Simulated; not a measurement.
# MoS2, PBE with spin-orbit coupling: a self-consistent calculation at fixed positions

Program: an electronic-structure code (development build), plane waves with its own PAW datasets. The cell is strained, with displaced atoms. It was generated, and needn't be a real material.

## Input

Lengths are in Å, energies in eV and positions fractional. Keys for the starting density, mixing and convergence are left out.

```yaml
crystal:
  lattice:
    - [1.549247, 2.757129, -0.060155]
    - [-1.569707, 2.768942, -0.07442]
    - [-1.535306, 0.776685, 6.025989]
  atoms:
    - { symbol: Mo, position: [0.024485, 0.009049, 0.993028], spin: 2, spin_axis: [-0.24499, 0.12394, 0.96157] }
    - { symbol: S, position: [0.246359, 0.509396, 0.758288] }
    - { symbol: S, position: [0.411955, 0.184659, 0.241506] }
kpoints:
  mp_grid: { grid: [7, 7, 3], shift: [0.5, 0.0, 0.0] }
magnetization:
  noncollinear: true
  spin_orbit: true
scf:
  occupations: { method: gaussian, width: 0.0606 }
hamiltonian:
  pseudopotentials: { kind: paw_fr }
  xc: pbe
basis:
  ecutwfc: 420
```

## Result

- Free energy: -6763.5114 eV per cell, -2254.5038 eV per atom (its zero depends on the PAW datasets)
- Energy extrapolated to zero smearing: -6763.5114 eV per cell
- Valence electrons: 26
- k-points at the start of the run: 147
- Spin: spinor wavefunctions, with every site's spin moment under 0.01 μB

Electrons near each atom are the smooth valence density's integral over a sphere (radii in Å: Mo 1.40, S 1.32). The spheres may overlap, only waves up to 11 Å⁻¹ are summed, and the values aren't ionic charges.

| Atom | Electrons |
|---|---|
| Mo 1 | 13.24 |
| S 2 | 5.69 |
| S 3 | 5.57 |

Long-wave Fourier components of the smooth valence density, as its integral over the cell times exp(-iG·r), in electrons:

| h k l | d, Å | Re | Im |
|---|---|---|---|
| 0 0 1 | 6.050 | 12.3 | 0.52 |
| 0 0 2 | 3.025 | 2.54 | 0.67 |
| 1 1 0 | 2.749 | 5.12 | 2.07 |
| 0 1 1 | 2.681 | 4.68 | -3.17 |
| 1 0 0 | 2.671 | 4.96 | -4.27 |
| 0 1 0 | 2.632 | 5.40 | -2.13 |
| 1 0 -1 | 2.606 | 5.39 | -3.20 |
| 1 1 1 | 2.606 | 5.51 | 0.79 |
| 1 1 -1 | 2.412 | 6.31 | -2.74 |
| 1 0 1 | 2.308 | 6.08 | 0.51 |
| 0 1 2 | 2.303 | 6.15 | 1.16 |
| 0 1 -1 | 2.213 | 6.27 | 1.16 |
| 1 0 -2 | 2.187 | 5.81 | 0.47 |
| 1 1 2 | 2.147 | 5.61 | -2.21 |

This state isn't known to be the ground state.
